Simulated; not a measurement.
# Tl2In2, PBE: a self-consistent calculation at fixed positions

Program: an electronic-structure code (development build), plane waves with its own PAW datasets. The cell is disordered. It was generated, and needn't be a real material.

## Input

Lengths are in Å, energies in eV and positions fractional. Keys for the starting density, mixing and convergence are left out.

```yaml
crystal:
  lattice:
    - [4.651122, 0.085406, -0.380874]
    - [0.392492, 5.731479, 0.550877]
    - [-0.306521, 0.895221, 5.010236]
  atoms:
    - { symbol: Tl, position: [0.917984, 0.529668, 0.235041] }
    - { symbol: Tl, position: [0.363135, 0.445941, 0.817789] }
    - { symbol: In, position: [0.998588, 0.00215, 0.746325] }
    - { symbol: In, position: [0.426135, 0.918331, 0.324949] }
kpoints:
  mp_grid: { grid: [4, 3, 4], shift: [0.0, 0.0, 0.0] }
magnetization:
  spin_polarized: false
scf:
  occupations: { method: gaussian, width: 0.0448 }
  lower_state_search: "off"
hamiltonian:
  pseudopotentials: { kind: paw }
  xc: pbe
basis:
  ecutwfc: 420
```

## Result

- Free energy: -34083.5306 eV per cell, -8520.8826 eV per atom (its zero depends on the PAW datasets)
- Energy extrapolated to zero smearing: -34083.5289 eV per cell
- Valence electrons: 52
- k-points at the start of the run: 26
- Spin: not polarised

Electrons near each atom are the smooth valence density's integral over a sphere (radii in Å: Tl 1.40, In 1.40). The spheres may overlap, only waves up to 11 Å⁻¹ are summed, and the values aren't ionic charges.

| Atom | Electrons |
|---|---|
| Tl 1 | 11.23 |
| Tl 2 | 11.23 |
| In 3 | 11.32 |
| In 4 | 11.32 |

Long-wave Fourier components of the smooth valence density, as its integral over the cell times exp(-iG·r), in electrons:

| h k l | d, Å | Re | Im |
|---|---|---|---|
| 0 1 0 | 5.526 | -0.10 | 3.59 |
| 0 0 1 | 4.851 | 0.15 | 0.28 |
| 1 0 0 | 4.590 | 3.14 | -6.91 |
| 0 1 1 | 4.285 | 0.36 | 0.01 |
| 1 1 0 | 3.759 | -1.02 | -2.30 |
| 1 0 -1 | 3.646 | -4.40 | -4.06 |
| 1 -1 0 | 3.340 | 0.81 | -0.56 |
| 0 1 -1 | 3.228 | -14.2 | -5.35 |
| 1 -1 -1 | 3.217 | 13.5 | -25.6 |
| 1 0 1 | 3.091 | 6.88 | 3.11 |
| 1 1 1 | 3.054 | -11.6 | 25.7 |
| 1 1 -1 | 2.895 | 15.2 | -14.2 |
| 0 2 0 | 2.763 | 21.3 | 7.44 |
| 0 2 1 | 2.753 | 0.42 | 1.08 |

This state isn't known to be the ground state.
